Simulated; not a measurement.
# N4C2Cl4Sr4, PBE: a self-consistent calculation at fixed positions

Program: an electronic-structure code (development build), plane waves with its own PAW datasets. The cell is a slab in vacuum. It was generated, and needn't be a real material.

## Input

Lengths are in Å, energies in eV and positions fractional. Keys for the starting density, mixing and convergence are left out.

```yaml
crystal:
  lattice:
    - [7.446597, 0.0, 0.0]
    - [0.309545, 4.023524, 0.0]
    - [0.0, 0.0, 25.10230781]
  atoms:
    - { symbol: "N", position: [0.559202, 0.068654, 0.32719453] }
    - { symbol: "N", position: [0.623866, 0.650853, 0.5229467] }
    - { symbol: "N", position: [0.486646, 0.612781, 0.43112606] }
    - { symbol: "N", position: [0.548328, 0.187076, 0.6273383] }
    - { symbol: C, position: [0.552379, 0.624799, 0.47684139] }
    - { symbol: C, position: [0.620351, 0.20109, 0.67280547] }
    - { symbol: Cl, position: [0.887724, 0.113167, 0.42624577] }
    - { symbol: Cl, position: [0.953475, 0.678884, 0.62288988] }
    - { symbol: Cl, position: [0.157286, 0.565706, 0.3335912] }
    - { symbol: Cl, position: [0.223145, 0.147793, 0.52764006] }
    - { symbol: Sr, position: [0.300241, 0.098075, 0.40644906] }
    - { symbol: Sr, position: [0.368618, 0.668951, 0.60139631] }
    - { symbol: Sr, position: [0.747646, 0.570061, 0.35322757] }
    - { symbol: Sr, position: [0.805893, 0.142986, 0.5495091] }
kpoints:
  mp_grid: { grid: [3, 5, 1], shift: [0.5, 0.0, 0.0] }
magnetization:
  spin_polarized: false
scf:
  occupations: { method: fermi_dirac }
hamiltonian:
  pseudopotentials: { kind: paw }
  xc: pbe
basis:
  ecutwfc: 420
efield:
  axis: 3
  dipole_correction: true
```

## Result

- Free energy: -20546.3852 eV per cell, -1467.5989 eV per atom (its zero depends on the PAW datasets)
- Energy extrapolated to zero smearing: -20546.2184 eV per cell
- Valence electrons: 96
- k-points at the start of the run: 8
- Spin: not polarised

Electrons near each atom are the smooth valence density's integral over a sphere (radii in Å: N 1.02, C 1.06, Cl 1.28, Sr 1.40). The spheres may overlap, only waves up to 11 Å⁻¹ are summed, and the values aren't ionic charges.

| Atom | Electrons |
|---|---|
| N 1 | 4.36 |
| N 2 | 5.23 |
| N 3 | 5.29 |
| N 4 | 5.24 |
| C 5 | 5.00 |
| C 6 | 4.05 |
| Cl 7 | 6.26 |
| Cl 8 | 6.23 |
| Cl 9 | 6.22 |
| Cl 10 | 6.26 |
| Sr 11 | 8.07 |
| Sr 12 | 8.05 |
| Sr 13 | 8.06 |
| Sr 14 | 8.05 |

Long-wave Fourier components of the smooth valence density, as the integral over the cell of the density times exp(-iG·r), in electrons:

| h k l | d, Å | Re | Im |
|---|---|---|---|
| 0 0 1 | 25.102 | -73.9 | -6.77 |
| 0 0 2 | 12.551 | 25.1 | 4.94 |
| 0 0 3 | 8.367 | 14.6 | 4.17 |
| 1 0 0 | 7.425 | -13.2 | 6.33 |
| 1 0 1 | 7.120 | 8.09 | -5.44 |
| 1 0 -1 | 7.120 | 11.9 | -3.02 |
| 1 0 2 | 6.390 | -1.24 | 1.09 |
| 1 0 -2 | 6.390 | -5.46 | -0.68 |
| 0 0 4 | 6.276 | -24.0 | -11.0 |
| 1 0 3 | 5.554 | -2.48 | 2.40 |
| 1 0 -3 | 5.554 | 0.16 | 0.33 |
| 0 0 5 | 5.021 | 11.1 | 8.86 |
| 1 0 4 | 4.793 | 2.66 | -1.83 |
| 1 0 -4 | 4.793 | -0.57 | 4.73 |

This state isn't known to be the ground state.
